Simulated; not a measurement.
# Si6Zr3Cu4, PBE: a self-consistent calculation at fixed positions

Program: an electronic-structure code (development build), plane waves with its own PAW datasets. The cell matches entry 1541817 of the Crystallography Open Database, at 1.019 times its volume per atom.

## Input

Lengths are in Å, energies in eV and positions fractional. Keys for the starting density, mixing and convergence are left out.

```yaml
crystal:
  lattice:
    - [0.0, 3.761786, 0.0]
    - [3.761786, 0.0, 0.0]
    - [1.880893, 1.880893, -14.201295]
  atoms:
    - { symbol: Si, position: [0.854, 0.854, 0.292] }
    - { symbol: Si, position: [0.146, 0.146, 0.708] }
    - { symbol: Zr, position: [0.0, 0.0, 0.0] }
    - { symbol: Si, position: [0.75, 0.25, 0.5] }
    - { symbol: Si, position: [0.25, 0.75, 0.5] }
    - { symbol: Si, position: [0.4594, 0.4594, 0.0812] }
    - { symbol: Si, position: [0.5406, 0.5406, 0.9188] }
    - { symbol: Cu, position: [0.5902, 0.0902, 0.8196] }
    - { symbol: Cu, position: [0.0902, 0.5902, 0.8196] }
    - { symbol: Cu, position: [0.4098, 0.9098, 0.1804] }
    - { symbol: Cu, position: [0.9098, 0.4098, 0.1804] }
    - { symbol: Zr, position: [0.3256, 0.3256, 0.3488] }
    - { symbol: Zr, position: [0.6744, 0.6744, 0.6512] }
kpoints:
  mp_grid: { grid: [5, 5, 2], shift: [0.5, 0.5, 0.5] }
magnetization:
  spin_polarized: false
scf:
  occupations: { method: fermi_dirac }
  lower_state_search: "off"
hamiltonian:
  pseudopotentials: { kind: paw }
  xc: pbe
basis:
  ecutwfc: 420
```

## Result

- Free energy: -42873.9466 eV per cell, -3297.9959 eV per atom (its zero depends on the PAW datasets)
- Energy extrapolated to zero smearing: -42873.8865 eV per cell
- Valence electrons: 136
- k-points at the start of the run: 15
- Spin: not polarised

Electrons near each atom are the smooth valence density's integral over a sphere (radii in Å: Si 1.40, Zr 1.40, Cu 1.40). The spheres may overlap, only waves up to 11 Å⁻¹ are summed, and the values aren't ionic charges.

| Atom | Electrons |
|---|---|
| Si 1 | 3.51 |
| Si 2 | 3.51 |
| Zr 3 | 10.09 |
| Si 4 | 3.32 |
| Si 5 | 3.32 |
| Si 6 | 3.77 |
| Si 7 | 3.77 |
| Cu 8 | 18.95 |
| Cu 9 | 18.95 |
| Cu 10 | 18.95 |
| Cu 11 | 18.95 |
| Zr 12 | 10.12 |
| Zr 13 | 10.12 |

Long-wave Fourier components of the smooth valence density, as its integral over the cell times exp(-iG·r), in electrons:

| h k l | d, Å | Re | Im |
|---|---|---|---|
| 0 0 1 | 14.201 | 26.9 | 0.00 |
| 0 0 2 | 7.101 | -38.3 | 0.00 |
| 0 0 3 | 4.734 | -40.9 | 0.00 |
| 0 1 0 | 3.729 | -0.66 | 0.00 |
| 0 1 1 | 3.729 | -0.66 | 0.00 |
| 1 0 0 | 3.729 | -0.66 | 0.00 |
| 1 0 1 | 3.729 | -0.66 | 0.00 |
| 0 0 4 | 3.550 | -12.0 | 0.00 |
| 0 1 2 | 3.496 | 15.5 | 0.00 |
| 0 1 -1 | 3.496 | 15.5 | 0.00 |
| 1 0 2 | 3.496 | 15.5 | 0.00 |
| 1 0 -1 | 3.496 | 15.5 | 0.00 |
| 0 1 3 | 3.136 | -3.50 | 0.00 |
| 0 1 -2 | 3.136 | -3.50 | 0.00 |

This state isn't known to be the ground state.
